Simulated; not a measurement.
# K3Br3, a composed functional: a self-consistent calculation at fixed positions

Program: an electronic-structure code (development build), plane waves with its own PAW datasets. The cell is strained, with displaced atoms. It was generated, and needn't be a real material.

## Input

Lengths are in Å, energies in eV and positions fractional. Keys for the starting density, mixing and convergence are left out.

```yaml
crystal:
  lattice:
    - [2.369559, 4.037436, -0.018701]
    - [-4.681236, -0.03343, 0.056093]
    - [-0.154139, 0.029653, 12.55064]
  atoms:
    - { symbol: K, position: [0.98839, 0.96074, 0.43727] }
    - { symbol: K, position: [0.948488, 0.983783, 0.768278] }
    - { symbol: K, position: [0.002517, 0.008472, 0.085396] }
    - { symbol: Br, position: [0.642304, 0.263267, 0.606923] }
    - { symbol: Br, position: [0.709721, 0.297973, 0.936411] }
    - { symbol: Br, position: [0.643213, 0.313581, 0.262734] }
kpoints:
  mp_grid: { grid: [5, 5, 2], shift: [0.0, 0.0, 0.0] }
magnetization:
  spin_polarized: false
scf:
  occupations: { method: gaussian, width: 0.1323 }
  lower_state_search: "off"
hamiltonian:
  pseudopotentials: { kind: paw }
  xc: { exchange: pbe, correlation: lyp }
basis:
  ecutwfc: 420
```

## Result

- Free energy: -12976.9368 eV per cell, -2162.8228 eV per atom (its zero depends on the PAW datasets)
- Energy extrapolated to zero smearing: -12976.9368 eV per cell
- Valence electrons: 48
- k-points at the start of the run: 26
- Spin: not polarised

Electrons near each atom are the smooth valence density's integral over a sphere (radii in Å: K 1.40, Br 1.40). The spheres may overlap, only waves up to 11 Å⁻¹ are summed, and the values aren't ionic charges.

| Atom | Electrons |
|---|---|
| K 1 | 7.79 |
| K 2 | 7.82 |
| K 3 | 7.82 |
| Br 4 | 6.08 |
| Br 5 | 6.10 |
| Br 6 | 6.06 |

Long-wave Fourier components of the smooth valence density, as its integral over the cell times exp(-iG·r), in electrons:

| h k l | d, Å | Re | Im |
|---|---|---|---|
| 0 0 1 | 12.548 | 0.83 | 0.91 |
| 0 0 2 | 6.274 | 1.14 | -0.16 |
| 0 0 3 | 4.183 | -0.03 | -5.25 |
| 1 -1 0 | 4.070 | 9.35 | -8.86 |
| 1 0 0 | 4.020 | 11.8 | 13.5 |
| 0 1 0 | 4.019 | 15.1 | -10.9 |
| 1 -1 -1 | 3.893 | 2.26 | 2.68 |
| 0 1 1 | 3.854 | -0.17 | -0.11 |
| 1 -1 1 | 3.851 | -3.01 | 1.04 |
| 1 0 1 | 3.834 | -0.55 | 1.51 |
| 1 0 -1 | 3.823 | 3.74 | -0.20 |
| 0 1 -1 | 3.802 | -0.37 | -3.23 |
| 1 -1 -2 | 3.444 | 0.18 | -0.85 |
| 0 1 2 | 3.421 | -0.20 | -0.18 |

This state isn't known to be the ground state.
